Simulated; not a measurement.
# CoEuNb3, PBE: a self-consistent calculation at fixed positions

Program: an electronic-structure code (development build), plane waves with its own PAW datasets. The cell is a known structure type with other elements put in, then strained and with its atoms displaced. It was generated, and needn't be a real material.

## Input

Lengths are in Å, energies in eV and positions fractional. Keys for the starting density, mixing and convergence are left out.

```yaml
crystal:
  lattice:
    - [0.008678, 4.468642, -0.011531]
    - [4.421177, 0.008678, -0.015909]
    - [2.23303, 2.251781, -5.043904]
  atoms:
    - { symbol: Co, position: [0.982984, 0.012784, 0.004455], spin: 3.0 }
    - { symbol: Eu, position: [0.347876, 0.33824, 0.328413], spin: -7.0 }
    - { symbol: Nb, position: [0.779678, 0.772871, 0.448648], spin: 1.0 }
    - { symbol: Nb, position: [0.59731, 0.089404, 0.80449], spin: -1.0 }
    - { symbol: Nb, position: [0.102585, 0.593127, 0.809046], spin: 1.0 }
kpoints:
  mp_grid: { grid: [5, 5, 4], shift: [0.5, 0.0, 0.5] }
magnetization:
  spin_polarized: true
scf:
  occupations: { method: fermi_dirac }
hamiltonian:
  pseudopotentials: { kind: paw }
  xc: pbe
basis:
  ecutwfc: 420
```

## Result

- Free energy: -27547.8362 eV per cell, -5509.5672 eV per atom (its zero depends on the PAW datasets)
- Energy extrapolated to zero smearing: -27547.7114 eV per cell
- Valence electrons: 73
- k-points at the start of the run: 50
- Spin: collinear
- Total spin moment of the cell: about -6.5 μB

Electrons near each atom are the smooth valence density's integral over a sphere (radii in Å: Co 1.39, Eu 1.40, Nb 1.40). The spheres may overlap, only waves up to 11 Å⁻¹ are summed, and the values aren't ionic charges. The spin moments are the program's own, from other spheres that don't overlap.

| Atom | Electrons | Spin moment, μB |
|---|---|---|
| Co 1 | 17.40 | 0.03 |
| Eu 2 | 14.85 | -6.55 |
| Nb 3 | 11.56 | 0.07 |
| Nb 4 | 11.42 | 0.04 |
| Nb 5 | 11.43 | 0.04 |

Long-wave Fourier components of the smooth valence density, as its integral over the cell times exp(-iG·r), in electrons:

| h k l | d, Å | Re | Im |
|---|---|---|---|
| 0 0 1 | 5.030 | 6.15 | 3.48 |
| 1 0 1 | 4.092 | 10.4 | 2.64 |
| 1 0 0 | 4.076 | 8.76 | 0.20 |
| 0 1 1 | 4.058 | 9.52 | 0.49 |
| 0 1 0 | 4.037 | 9.31 | -2.42 |
| 1 1 1 | 3.149 | 15.9 | -1.17 |
| 1 -1 0 | 3.137 | 15.6 | 2.30 |
| 1 0 2 | 2.689 | 18.5 | 5.83 |
| 0 1 2 | 2.681 | 17.2 | 3.73 |
| 1 1 2 | 2.680 | -2.47 | -20.5 |
| 1 0 -1 | 2.675 | 17.5 | -4.64 |
| 1 -1 -1 | 2.663 | -0.99 | 23.6 |
| 0 1 -1 | 2.663 | 17.8 | -6.41 |
| 1 -1 1 | 2.660 | -3.12 | -17.7 |

This state isn't known to be the ground state.
